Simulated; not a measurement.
# Sc2Si2Zn2, HSE06: a self-consistent calculation at fixed positions

Program: an electronic-structure code (development build), plane waves with its own PAW datasets. The cell is a known structure type with other elements put in, at an estimated volume. It was generated, and needn't be a real material.

## Input

Lengths are in Å, energies in eV and positions fractional. Keys for the starting density, mixing and convergence are left out.

```yaml
crystal:
  lattice:
    - [0.0, 3.828464, 0.0]
    - [3.828464, 0.0, 0.0]
    - [1.914232, 1.914232, -7.000106]
  atoms:
    - { symbol: Sc, position: [0.5, 0.0, 0.0] }
    - { symbol: Sc, position: [0.0, 0.5, 0.0] }
    - { symbol: Si, position: [0.12, 0.12, 0.76] }
    - { symbol: Si, position: [0.88, 0.88, 0.24] }
    - { symbol: Zn, position: [0.3249, 0.3249, 0.3502] }
    - { symbol: Zn, position: [0.6751, 0.6751, 0.6498] }
kpoints:
  mp_grid: { grid: [3, 3, 2], shift: [0, 0, 0] }
magnetization:
  spin_polarized: false
scf:
  occupations: { method: methfessel_paxton, width: 0.0226 }
hamiltonian:
  pseudopotentials: { kind: paw }
  xc: hse06
basis:
  ecutwfc: 420
```

## Result

The hybrid ran on the mesh above. Its free energy and density were then corrected to a 5×5×3 mesh, by adding the change that a PBE run showed between the two meshes.

- Free energy: -12180.9324 eV per cell, -2030.1554 eV per atom (its zero depends on the PAW datasets)
- Valence electrons: 54
- k-points at the start of the run: 8
- Spin: not polarised

Electrons near each atom are the smooth valence density's integral over a sphere (radii in Å: Sc 1.40, Si 1.40, Zn 1.40). The spheres may overlap, only waves up to 11 Å⁻¹ are summed, and the values aren't ionic charges.

| Atom | Electrons |
|---|---|
| Sc 1 | 10.12 |
| Sc 2 | 10.12 |
| Si 3 | 3.50 |
| Si 4 | 3.50 |
| Zn 5 | 11.05 |
| Zn 6 | 11.05 |

Long-wave Fourier components of the smooth valence density, as its integral over the cell times exp(-iG·r), in electrons:

| h k l | d, Å | Re | Im |
|---|---|---|---|
| 0 0 1 | 7.000 | 6.87 | 0.00 |
| 0 1 0 | 3.693 | -5.87 | 0.00 |
| 0 1 1 | 3.693 | -5.87 | 0.00 |
| 1 0 0 | 3.693 | -5.87 | 0.00 |
| 1 0 1 | 3.693 | -5.87 | 0.00 |
| 0 0 2 | 3.500 | 5.57 | 0.00 |
| 0 1 2 | 2.960 | 15.3 | 0.00 |
| 0 1 -1 | 2.960 | 15.3 | 0.00 |
| 1 0 2 | 2.960 | 15.3 | 0.00 |
| 1 0 -1 | 2.960 | 15.3 | 0.00 |
| 1 1 1 | 2.707 | 5.93 | 0.00 |
| 1 -1 0 | 2.707 | 5.95 | 0.00 |
| 1 1 0 | 2.525 | -19.5 | 0.00 |
| 1 1 2 | 2.525 | -19.5 | 0.00 |

This state isn't known to be the ground state.
